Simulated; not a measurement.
# Tb2P2, PBE +U: a self-consistent calculation at fixed positions

Program: an electronic-structure code (development build), plane waves with its own PAW datasets. The cell is a known structure type with other elements put in, at an estimated volume. It was generated, and needn't be a real material.

## Input

Lengths are in Å, energies in eV and positions fractional. Keys for the starting density, mixing and convergence are left out.

```yaml
crystal:
  lattice:
    - [5.71789988, 2.85894994, 2.85894994]
    - [2.85894994, 5.71789988, 2.85894994]
    - [2.85894994, 2.85894994, 5.71789988]
  atoms:
    - { symbol: Tb, position: [0.0, 0.0, 0.0], spin: 6.0 }
    - { symbol: Tb, position: [0.5, 0.5, 0.5], spin: 6.0 }
    - { symbol: P, position: [0.25, 0.25, 0.25] }
    - { symbol: P, position: [0.75, 0.75, 0.75] }
kpoints:
  mp_grid: { grid: [5, 5, 5], shift: [0.0, 0.0, 0.0] }
magnetization:
  spin_polarized: true
scf:
  occupations: { method: fermi_dirac, width: 0.0217 }
hamiltonian:
  pseudopotentials: { kind: paw }
  xc: pbe
  hubbard:
    projectors: all-electron-ortho-atomic
    sites: [{ species: Tb, l: f, u_eff: 3.22 }]
basis:
  ecutwfc: 420
```

## Result

- Free energy: -21404.7072 eV per cell, -5351.1768 eV per atom (its zero depends on the PAW datasets)
- Energy extrapolated to zero smearing: -21404.7067 eV per cell
- Valence electrons: 48
- k-points at the start of the run: 19
- Spin: collinear
- Total spin moment of the cell: about 12.0 μB

Electrons near each atom are the smooth valence density's integral over a sphere (radii in Å: Tb 1.40, P 1.39). The spheres may overlap, only waves up to 11 Å⁻¹ are summed, and the values aren't ionic charges. The spin moments are the program's own, from other spheres that don't overlap.

| Atom | Electrons | Spin moment, μB |
|---|---|---|
| Tb 1 | 16.69 | 5.99 |
| Tb 2 | 16.69 | 5.99 |
| P 3 | 4.61 | -0.07 |
| P 4 | 4.61 | -0.07 |

Long-wave Fourier components of the smooth valence density, as its integral over the cell times exp(-iG·r), in electrons:

| h k l | d, Å | Re | Im |
|---|---|---|---|
| 2 2 2 | 3.301 | 20.1 | 0.00 |
| 1 0 1 | 3.301 | 20.1 | 0.00 |
| 1 1 0 | 3.301 | 20.1 | 0.00 |
| 0 1 1 | 3.301 | 20.1 | 0.00 |
| 2 1 1 | 2.859 | 25.4 | 0.00 |
| 1 1 2 | 2.859 | 25.4 | 0.00 |
| 1 2 1 | 2.859 | 25.4 | 0.00 |
| 1 0 -1 | 2.022 | 16.0 | 0.00 |
| 1 -1 0 | 2.022 | 16.0 | 0.00 |
| 3 2 3 | 2.022 | 16.0 | 0.00 |
| 3 3 2 | 2.022 | 16.0 | 0.00 |
| 0 1 -1 | 2.022 | 16.0 | 0.00 |
| 2 3 3 | 2.022 | 16.0 | 0.00 |
| 3 1 2 | 1.724 | 12.3 | 0.00 |

This state isn't known to be the ground state. An open f shell has many self-consistent states, and a run often ends in a higher one.
